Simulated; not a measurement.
# Bi4Cl4S4, PBE with spin-orbit coupling: a self-consistent calculation at fixed positions

Program: an electronic-structure code (development build), plane waves with its own PAW datasets. The cell is strained, with displaced atoms. It was generated, and needn't be a real material.

## Input

Lengths are in Å, energies in eV and positions fractional. Keys for the starting density, mixing and convergence are left out.

```yaml
crystal:
  lattice:
    - [8.018247, -0.100387, -0.037588]
    - [-0.128678, 9.923175, -0.127359]
    - [-0.019526, -0.051615, 4.010079]
  atoms:
    - { symbol: Bi, position: [0.143769, 0.144223, 0.229374] }
    - { symbol: Bi, position: [0.849827, 0.869189, 0.777096] }
    - { symbol: Bi, position: [0.640506, 0.367169, 0.198377] }
    - { symbol: Bi, position: [0.355626, 0.633079, 0.725432] }
    - { symbol: Cl, position: [0.512254, 0.792616, 0.228868] }
    - { symbol: Cl, position: [0.517643, 0.205446, 0.759297] }
    - { symbol: Cl, position: [0.998263, 0.706952, 0.252058] }
    - { symbol: Cl, position: [0.006655, 0.280135, 0.735264] }
    - { symbol: S, position: [0.768937, 0.042417, 0.253034] }
    - { symbol: S, position: [0.231484, 0.964642, 0.750638] }
    - { symbol: S, position: [0.256565, 0.459326, 0.24684] }
    - { symbol: S, position: [0.720606, 0.543814, 0.764191] }
kpoints:
  mp_grid: { grid: [3, 2, 5], shift: [0.0, 0.0, 0.5] }
magnetization:
  noncollinear: true
  spin_orbit: true
scf:
  occupations: { method: cold, width: 0.0153 }
hamiltonian:
  pseudopotentials: { kind: paw_fr }
  xc: pbe
basis:
  ecutwfc: 420
```

## Result

- Free energy: -57683.8210 eV per cell, -4806.9851 eV per atom (its zero depends on the PAW datasets)
- Energy extrapolated to zero smearing: -57683.8210 eV per cell
- Valence electrons: 112
- k-points at the start of the run: 16
- Spin: spinor wavefunctions, with every site's spin moment under 0.01 μB

Electrons near each atom are the smooth valence density's integral over a sphere (radii in Å: Bi 1.40, Cl 1.28, S 1.32). The spheres may overlap, only waves up to 11 Å⁻¹ are summed, and the values aren't ionic charges.

| Atom | Electrons |
|---|---|
| Bi 1 | 12.63 |
| Bi 2 | 12.60 |
| Bi 3 | 12.67 |
| Bi 4 | 12.60 |
| Cl 5 | 6.18 |
| Cl 6 | 6.22 |
| Cl 7 | 6.17 |
| Cl 8 | 6.23 |
| S 9 | 5.16 |
| S 10 | 5.12 |
| S 11 | 5.14 |
| S 12 | 5.17 |

Long-wave Fourier components of the smooth valence density, as its integral over the cell times exp(-iG·r), in electrons:

| h k l | d, Å | Re | Im |
|---|---|---|---|
| 0 1 0 | 9.918 | 0.03 | -0.94 |
| 1 0 0 | 8.016 | -0.47 | 1.02 |
| 1 -1 0 | 6.314 | 17.5 | 2.19 |
| 1 1 0 | 6.158 | 15.4 | 0.40 |
| 0 2 0 | 4.959 | -9.24 | -1.10 |
| 1 -2 0 | 4.267 | 23.4 | 1.19 |
| 1 2 0 | 4.170 | -25.2 | -0.36 |
| 0 0 1 | 4.009 | 5.40 | 0.29 |
| 2 0 0 | 4.008 | -5.54 | -3.48 |
| 0 1 -1 | 3.751 | 14.7 | -3.12 |
| 2 -1 0 | 3.750 | 27.3 | 1.66 |
| 0 1 1 | 3.684 | -13.1 | -1.50 |
| 2 1 0 | 3.683 | -27.7 | 0.51 |
| 1 0 -1 | 3.600 | -0.22 | 4.85 |

This state isn't known to be the ground state.
